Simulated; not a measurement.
# Fe8Ti8O24, PBE: a self-consistent calculation at fixed positions

Program: an electronic-structure code (development build), plane waves with its own PAW datasets. The cell is a slab in vacuum. It was generated, and needn't be a real material.

## Input

Lengths are in Å, energies in eV and positions fractional. Keys for the starting density, mixing and convergence are left out.

```yaml
crystal:
  lattice:
    - [5.57077, 0.0, 0.0]
    - [-2.287325, -4.578608, 0.0]
    - [0.0, 0.0, 33.42147343]
  atoms:
    - { symbol: Fe, position: [0.05372, 0.391962, 0.25432751] }
    - { symbol: Fe, position: [0.773885, 0.709103, 0.38194499] }
    - { symbol: Fe, position: [0.514967, 0.071953, 0.50975474] }
    - { symbol: Fe, position: [0.258547, 0.435653, 0.63787726] }
    - { symbol: Fe, position: [0.846654, 0.787259, 0.29062215] }
    - { symbol: Fe, position: [0.559328, 0.111075, 0.41729535] }
    - { symbol: Fe, position: [0.307719, 0.475259, 0.54508289] }
    - { symbol: Fe, position: [0.051566, 0.834109, 0.67418045] }
    - { symbol: Ti, position: [0.203786, 0.444961, 0.35184586] }
    - { symbol: Ti, position: [0.947875, 0.790248, 0.48348488] }
    - { symbol: Ti, position: [0.684356, 0.145552, 0.61023242] }
    - { symbol: Ti, position: [0.419824, 0.484021, 0.73940348] }
    - { symbol: Ti, position: [0.405948, 0.063495, 0.31737826] }
    - { symbol: Ti, position: [0.139762, 0.408748, 0.44598104] }
    - { symbol: Ti, position: [0.877629, 0.742279, 0.57256878] }
    - { symbol: Ti, position: [0.619232, 0.10948, 0.69792853] }
    - { symbol: O, position: [0.666979, 0.04475, 0.28045466] }
    - { symbol: O, position: [0.401568, 0.402435, 0.40770383] }
    - { symbol: O, position: [0.118868, 0.750534, 0.53356947] }
    - { symbol: O, position: [0.881326, 0.114595, 0.66407193] }
    - { symbol: O, position: [0.503205, 0.909008, 0.36346012] }
    - { symbol: O, position: [0.216561, 0.229537, 0.49257905] }
    - { symbol: O, position: [0.967345, 0.593266, 0.61960432] }
    - { symbol: O, position: [0.686518, 0.939554, 0.74567249] }
    - { symbol: O, position: [0.547231, 0.449972, 0.32828067] }
    - { symbol: O, position: [0.291152, 0.782038, 0.45503419] }
    - { symbol: O, position: [0.023042, 0.151304, 0.58401469] }
    - { symbol: O, position: [0.768763, 0.507574, 0.71329427] }
    - { symbol: O, position: [0.231808, 0.112934, 0.26368061] }
    - { symbol: O, position: [0.949966, 0.433891, 0.39474365] }
    - { symbol: O, position: [0.694281, 0.802746, 0.51705093] }
    - { symbol: O, position: [0.41822, 0.134872, 0.64869336] }
    - { symbol: O, position: [0.134226, 0.605448, 0.30793714] }
    - { symbol: O, position: [0.870349, 0.959262, 0.4369108] }
    - { symbol: O, position: [0.607928, 0.31795, 0.56349512] }
    - { symbol: O, position: [0.337131, 0.651914, 0.68925223] }
    - { symbol: O, position: [0.066902, 0.045571, 0.34606993] }
    - { symbol: O, position: [0.81216, 0.389334, 0.47084345] }
    - { symbol: O, position: [0.53348, 0.746138, 0.59592974] }
    - { symbol: O, position: [0.267873, 0.086599, 0.72500765] }
kpoints:
  mp_grid: { grid: [4, 4, 1], shift: [0.5, 0.0, 0.0] }
magnetization:
  spin_polarized: false
scf:
  occupations: { method: fermi_dirac }
  lower_state_search: "off"
hamiltonian:
  pseudopotentials: { kind: paw }
  xc: pbe
efield:
  axis: 3
  dipole_correction: true
  amplitude: -0.258
basis:
  ecutwfc: 420
```

## Result

- Free energy: -69467.6796 eV per cell, -1736.6920 eV per atom (its zero depends on the PAW datasets)
- Energy extrapolated to zero smearing: -69466.8567 eV per cell
- Valence electrons: 368
- k-points at the start of the run: 8
- Spin: not polarised

Electrons near each atom are the smooth valence density's integral over a sphere (radii in Å: Fe 1.40, Ti 1.40, O 0.95). The spheres may overlap, only waves up to 11 Å⁻¹ are summed, and the values aren't ionic charges.

| Atom | Electrons |
|---|---|
| Fe 1 | 15.12 |
| Fe 2 | 15.39 |
| Fe 3 | 15.40 |
| Fe 4 | 15.49 |
| Fe 5 | 15.30 |
| Fe 6 | 15.46 |
| Fe 7 | 15.40 |
| Fe 8 | 15.47 |
| Ti 9 | 11.92 |
| Ti 10 | 12.09 |
| Ti 11 | 11.71 |
| Ti 12 | 11.11 |
| Ti 13 | 11.91 |
| Ti 14 | 12.26 |
| Ti 15 | 11.91 |
| Ti 16 | 11.96 |
| O 17 | 5.57 |
| O 18 | 5.66 |
| O 19 | 5.74 |
| O 20 | 5.71 |
| O 21 | 5.66 |
| O 22 | 5.68 |
| O 23 | 5.67 |
| O 24 | 5.57 |
| O 25 | 5.72 |
| O 26 | 5.76 |
| O 27 | 5.68 |
| O 28 | 5.63 |
| O 29 | 5.49 |
| O 30 | 5.67 |
| O 31 | 5.71 |
| O 32 | 5.70 |
| O 33 | 5.72 |
| O 34 | 5.66 |
| O 35 | 5.69 |
| O 36 | 5.63 |
| O 37 | 5.70 |
| O 38 | 5.72 |
| O 39 | 5.69 |
| O 40 | 5.63 |

Long-wave Fourier components of the smooth valence density, as its integral over the cell times exp(-iG·r), in electrons:

| h k l | d, Å | Re | Im |
|---|---|---|---|
| 0 0 1 | 33.422 | -229 | -4.35 |
| 0 0 2 | 16.711 | -7.52 | -0.19 |
| 0 0 3 | 11.140 | 73.5 | 4.45 |
| 0 0 4 | 8.355 | 8.59 | 0.99 |
| 0 0 5 | 6.684 | -44.1 | -6.05 |
| 0 0 6 | 5.570 | -4.19 | -1.76 |
| 1 0 0 | 4.984 | 1.22 | -6.21 |
| 1 0 1 | 4.929 | 5.73 | -18.9 |
| 1 0 -1 | 4.929 | 0.03 | 22.3 |
| 1 0 2 | 4.776 | -16.4 | 0.31 |
| 1 0 -2 | 4.776 | 1.62 | 8.35 |
| 0 0 7 | 4.774 | 24.9 | 14.2 |
| 0 1 0 | 4.579 | 0.65 | -3.78 |
| 1 0 3 | 4.549 | 12.3 | 24.1 |

This state isn't known to be the ground state.
